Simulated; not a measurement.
# Na2CdTl, PBE0: a self-consistent calculation at fixed positions

Program: an electronic-structure code (development build), plane waves with its own PAW datasets. The cell is a known structure type with other elements put in, then strained and with its atoms displaced. It was generated, and needn't be a real material.

## Input

Lengths are in Å, energies in eV and positions fractional. Keys for the starting density, mixing and convergence are left out.

```yaml
crystal:
  lattice:
    - [0.130458, 3.640102, 3.780911]
    - [3.786127, 0.018402, 3.892968]
    - [3.746558, 3.712589, 0.05797]
  atoms:
    - { symbol: Na, position: [0.492982, 0.513583, 0.483799] }
    - { symbol: Cd, position: [0.824414, 0.716012, 0.714984] }
    - { symbol: Tl, position: [0.960188, 0.994758, 0.014399] }
    - { symbol: Na, position: [0.231199, 0.250258, 0.246633] }
kpoints:
  mp_grid: { grid: [3, 3, 3], shift: [0, 0, 0] }
magnetization:
  spin_polarized: false
scf:
  occupations: { method: fermi_dirac }
hamiltonian:
  pseudopotentials: { kind: paw }
  xc: pbe0
basis:
  ecutwfc: 420
```

## Result

The hybrid ran on the mesh above. Its free energy and density were then corrected to a 4×4×4 mesh, by adding the change that a PBE run showed between the two meshes.

- Free energy: -22675.7535 eV per cell, -5668.9384 eV per atom (its zero depends on the PAW datasets)
- Valence electrons: 51
- k-points at the start of the run: 14
- Spin: not polarised

Electrons near each atom are the smooth valence density's integral over a sphere (radii in Å: Na 1.40, Cd 1.40, Tl 1.40). The spheres may overlap, only waves up to 11 Å⁻¹ are summed, and the values aren't ionic charges.

| Atom | Electrons |
|---|---|
| Na 1 | 8.30 |
| Cd 2 | 18.68 |
| Tl 3 | 11.29 |
| Na 4 | 8.30 |

Long-wave Fourier components of the smooth valence density, as its integral over the cell times exp(-iG·r), in electrons:

| h k l | d, Å | Re | Im |
|---|---|---|---|
| 1 1 1 | 4.378 | 0.20 | -7.53 |
| 0 1 0 | 4.347 | -1.53 | 9.39 |
| 0 0 1 | 4.291 | -1.52 | 6.75 |
| 1 0 0 | 4.179 | 9.59 | 8.86 |
| 1 1 0 | 3.805 | -6.62 | 5.14 |
| 0 1 1 | 3.697 | -5.39 | -6.90 |
| 1 0 1 | 3.666 | -6.44 | 5.10 |
| 1 2 1 | 2.714 | 30.8 | 4.29 |
| 0 1 -1 | 2.660 | 30.7 | -0.67 |
| 1 1 2 | 2.637 | 30.2 | 4.86 |
| 2 1 1 | 2.620 | 28.1 | -1.11 |
| 1 0 -1 | 2.593 | 27.1 | -5.48 |
| 1 -1 0 | 2.571 | 27.1 | -4.77 |
| 1 2 0 | 2.314 | -2.34 | -2.73 |

This state isn't known to be the ground state.
